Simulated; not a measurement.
# GaNMn3, r2SCANh: a self-consistent calculation at fixed positions

Program: an electronic-structure code (development build), plane waves with its own PAW datasets. The cell is a known structure type with other elements put in, at an estimated volume. It was generated, and needn't be a real material.

## Input

Lengths are in Å, energies in eV and positions fractional. Keys for the starting density, mixing and convergence are left out.

```yaml
crystal:
  lattice:
    - [4.00732, 0.0, 0.0]
    - [0.0, 4.00732, 0.0]
    - [0.0, 0.0, 4.00732]
  atoms:
    - { symbol: Ga, position: [0.0, 0.0, 0.0], spin: 0.0 }
    - { symbol: "N", position: [0.5, 0.5, 0.5], spin: 0.0 }
    - { symbol: Mn, position: [0.0, 0.5, 0.5], spin: 4.5 }
    - { symbol: Mn, position: [0.5, 0.0, 0.5], spin: -4.5 }
    - { symbol: Mn, position: [0.5, 0.5, 0.0], spin: -4.5 }
kpoints:
  mp_grid: { grid: [3, 3, 3], shift: [0, 0, 0] }
magnetization:
  spin_polarized: true
scf:
  occupations: { method: fermi_dirac }
hamiltonian:
  pseudopotentials: { kind: paw }
  xc: r2scanh
basis:
  ecutwfc: 500
```

## Result

The hybrid ran on the mesh above. Its free energy and density were then corrected to a 5×5×5 mesh, by adding the change that an r2SCAN run showed between the two meshes.

- Free energy: -15886.4996 eV per cell, -3177.2999 eV per atom (its zero depends on the PAW datasets)
- Valence electrons: 63
- k-points at the start of the run: 6
- Spin: collinear
- Total spin moment of the cell: about -3.6 μB

Electrons near each atom are the smooth valence density's integral over a sphere (radii in Å: Ga 1.40, N 1.02, Mn 1.40). The spheres may overlap, only waves up to 11 Å⁻¹ are summed, and the values aren't ionic charges. The spin moments are the program's own, from other spheres that don't overlap.

| Atom | Electrons | Spin moment, μB |
|---|---|---|
| Ga 1 | 12.13 | 0.15 |
| N 2 | 5.17 | 0.04 |
| Mn 3 | 14.58 | 3.49 |
| Mn 4 | 14.57 | -3.32 |
| Mn 5 | 14.57 | -3.32 |

Long-wave Fourier components of the smooth valence density, as its integral over the cell times exp(-iG·r), in electrons:

| h k l | d, Å | Re | Im |
|---|---|---|---|
| 0 0 1 | 4.007 | -5.54 | 0.00 |
| 0 1 0 | 4.007 | -5.54 | 0.00 |
| 1 0 0 | 4.007 | -5.49 | 0.00 |
| 0 1 1 | 2.834 | 2.05 | 0.00 |
| 0 1 -1 | 2.834 | 2.05 | 0.00 |
| 1 0 1 | 2.834 | 2.07 | 0.00 |
| 1 0 -1 | 2.834 | 2.07 | 0.00 |
| 1 1 0 | 2.834 | 2.07 | 0.00 |
| 1 -1 0 | 2.834 | 2.07 | 0.00 |
| 1 1 1 | 2.314 | 30.8 | 0.00 |
| 1 1 -1 | 2.314 | 30.8 | 0.00 |
| 1 -1 1 | 2.314 | 30.8 | 0.00 |
| 1 -1 -1 | 2.314 | 30.8 | 0.00 |
| 0 0 2 | 2.004 | 31.7 | 0.00 |

This state isn't known to be the ground state.
